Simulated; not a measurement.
# BaMg2Li2Si2, a composed functional: a self-consistent calculation at fixed positions

Program: an electronic-structure code (development build), plane waves with its own PAW datasets. The cell is disordered. It was generated, and needn't be a real material.

## Input

Lengths are in Å, energies in eV and positions fractional. Keys for the starting density, mixing and convergence are left out.

```yaml
crystal:
  lattice:
    - [4.515345, 1.064857, 3.468683]
    - [-0.101033, 6.020567, -0.107029]
    - [-1.409364, 0.603787, 5.195353]
  atoms:
    - { symbol: Ba, position: [0.092553, 0.046557, 0.717485] }
    - { symbol: Mg, position: [0.18224, 0.526974, 0.979496] }
    - { symbol: Mg, position: [0.641932, 0.564074, 0.594786] }
    - { symbol: Li, position: [0.22211, 0.546113, 0.460585] }
    - { symbol: Li, position: [0.673665, 0.606359, 0.072021] }
    - { symbol: Si, position: [0.885125, 0.249048, 0.278798] }
    - { symbol: Si, position: [0.925871, 0.850844, 0.309809] }
kpoints:
  mp_grid: { grid: [4, 3, 4], shift: [0.0, 0.5, 0.5] }
magnetization:
  spin_polarized: false
scf:
  occupations: { method: fermi_dirac }
  lower_state_search: "off"
hamiltonian:
  pseudopotentials: { kind: paw }
  xc:
    exchange: { pbe: { weight: 1.0, kappa: 0.684, mu: 0.2445 } }
    correlation: pbe
basis:
  ecutwfc: 420
```

## Result

- Free energy: -11508.1819 eV per cell, -1644.0260 eV per atom (its zero depends on the PAW datasets)
- Energy extrapolated to zero smearing: -11508.1341 eV per cell
- Valence electrons: 44
- k-points at the start of the run: 24
- Spin: not polarised

Electrons near each atom are the smooth valence density's integral over a sphere (radii in Å: Ba 1.40, Mg 1.40, Li 1.40, Si 1.40). The spheres may overlap, only waves up to 11 Å⁻¹ are summed, and the values aren't ionic charges.

| Atom | Electrons |
|---|---|
| Ba 1 | 7.44 |
| Mg 2 | 9.12 |
| Mg 3 | 9.12 |
| Li 4 | 2.74 |
| Li 5 | 2.68 |
| Si 6 | 3.34 |
| Si 7 | 3.34 |

Long-wave Fourier components of the smooth valence density, as its integral over the cell times exp(-iG·r), in electrons:

| h k l | d, Å | Re | Im |
|---|---|---|---|
| 0 1 0 | 5.940 | -12.7 | 4.61 |
| 1 0 0 | 5.282 | 7.68 | -2.00 |
| 0 0 1 | 4.979 | -1.50 | 5.51 |
| 1 0 1 | 4.610 | 7.80 | -9.93 |
| 1 1 0 | 4.236 | 5.48 | -3.65 |
| 1 1 1 | 3.945 | 1.64 | 13.0 |
| 0 1 1 | 3.893 | -2.86 | -0.87 |
| 0 1 -1 | 3.744 | -2.26 | -0.28 |
| 1 -1 0 | 3.711 | 8.33 | 2.90 |
| 1 -1 1 | 3.400 | -5.52 | 13.2 |
| 1 0 -1 | 3.082 | 3.24 | -7.09 |
| 0 2 0 | 2.970 | 14.8 | -11.0 |
| 2 0 1 | 2.823 | 4.80 | -0.05 |
| 1 1 -1 | 2.796 | -9.22 | 6.85 |

This state isn't known to be the ground state.
